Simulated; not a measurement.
# PtCoF6, PBE: a self-consistent calculation at fixed positions

Program: an electronic-structure code (development build), plane waves with its own PAW datasets. The cell is strained, with displaced atoms. It was generated, and needn't be a real material.

## Input

Lengths are in Å, energies in eV and positions fractional. Keys for the starting density, mixing and convergence are left out.

```yaml
crystal:
  lattice:
    - [5.037283, 0.065479, 0.045794]
    - [-2.461935, 4.322349, -0.078644]
    - [0.004357, -2.962653, 4.749982]
  atoms:
    - { symbol: Pt, position: [0.033811, 0.009736, 0.009522] }
    - { symbol: Co, position: [0.496194, 0.007798, 0.524811], spin: 3, spin_axis: [-0.8326, 0.05944, 0.55068] }
    - { symbol: F, position: [0.257926, 0.909037, 0.764599] }
    - { symbol: F, position: [0.880198, 0.109875, 0.749876] }
    - { symbol: F, position: [0.614506, 0.507511, 0.761881] }
    - { symbol: F, position: [0.765669, 0.114503, 0.282615] }
    - { symbol: F, position: [0.112865, 0.887349, 0.238083] }
    - { symbol: F, position: [0.361435, 0.470838, 0.223536] }
kpoints:
  mp_grid: { grid: [4, 5, 4], shift: [0.0, 0.0, 0.0] }
magnetization:
  noncollinear: true
  spin_orbit: false
scf:
  occupations: { method: fermi_dirac }
hamiltonian:
  pseudopotentials: { kind: paw }
  xc: pbe
basis:
  ecutwfc: 420
```

## Result

- Free energy: -22493.1223 eV per cell, -2811.6403 eV per atom (its zero depends on the PAW datasets)
- Energy extrapolated to zero smearing: -22493.1056 eV per cell
- Valence electrons: 77
- k-points at the start of the run: 42
- Spin: spinor wavefunctions
- Total spin moment of the cell: about (-2.5, 0.2, 1.6) μB

Electrons near each atom are the smooth valence density's integral over a sphere (radii in Å: Pt 1.40, Co 1.39, F 0.96). The spheres may overlap, only waves up to 11 Å⁻¹ are summed, and the values aren't ionic charges. The spin moments are the program's own, under a smooth weight round each atom that overlaps its neighbours', so an atom can show some of a neighbour's spin and they needn't add up to the total.

| Atom | Electrons | Spin moment (x, y, z), μB |
|---|---|---|
| Pt 1 | 18.14 | -0.05, 0.00, 0.03 |
| Co 2 | 16.62 | -2.12, 0.15, 1.40 |
| F 3 | 6.84 | -0.16, 0.01, 0.11 |
| F 4 | 6.72 | -0.11, 0.01, 0.07 |
| F 5 | 6.70 | -0.15, 0.01, 0.10 |
| F 6 | 6.69 | -0.12, 0.01, 0.08 |
| F 7 | 6.84 | -0.07, 0.01, 0.05 |
| F 8 | 6.84 | -0.07, 0.01, 0.05 |

Long-wave Fourier components of the smooth valence density, as the integral over the cell of the density times exp(-iG·r), in electrons:

| h k l | d, Å | Re | Im |
|---|---|---|---|
| 0 0 1 | 4.711 | 0.96 | 1.63 |
| 1 0 0 | 4.213 | -0.17 | -3.49 |
| 0 1 -1 | 4.191 | -1.50 | -0.72 |
| 1 -1 0 | 4.090 | 3.18 | -2.82 |
| 1 0 -1 | 3.736 | 29.4 | -0.28 |
| 1 -1 1 | 3.727 | 32.3 | -5.29 |
| 0 1 0 | 3.664 | 32.4 | -2.88 |
| 0 1 -2 | 2.779 | 14.5 | 2.03 |
| 1 0 1 | 2.762 | 16.5 | -7.90 |
| 1 -1 -1 | 2.695 | 17.8 | 0.57 |
| 1 1 -1 | 2.543 | 5.76 | -1.13 |
| 2 -1 0 | 2.518 | 5.10 | -1.71 |
| 1 -2 1 | 2.486 | 8.71 | -2.20 |
| 1 -1 2 | 2.395 | -5.85 | -1.72 |

This state isn't known to be the ground state.
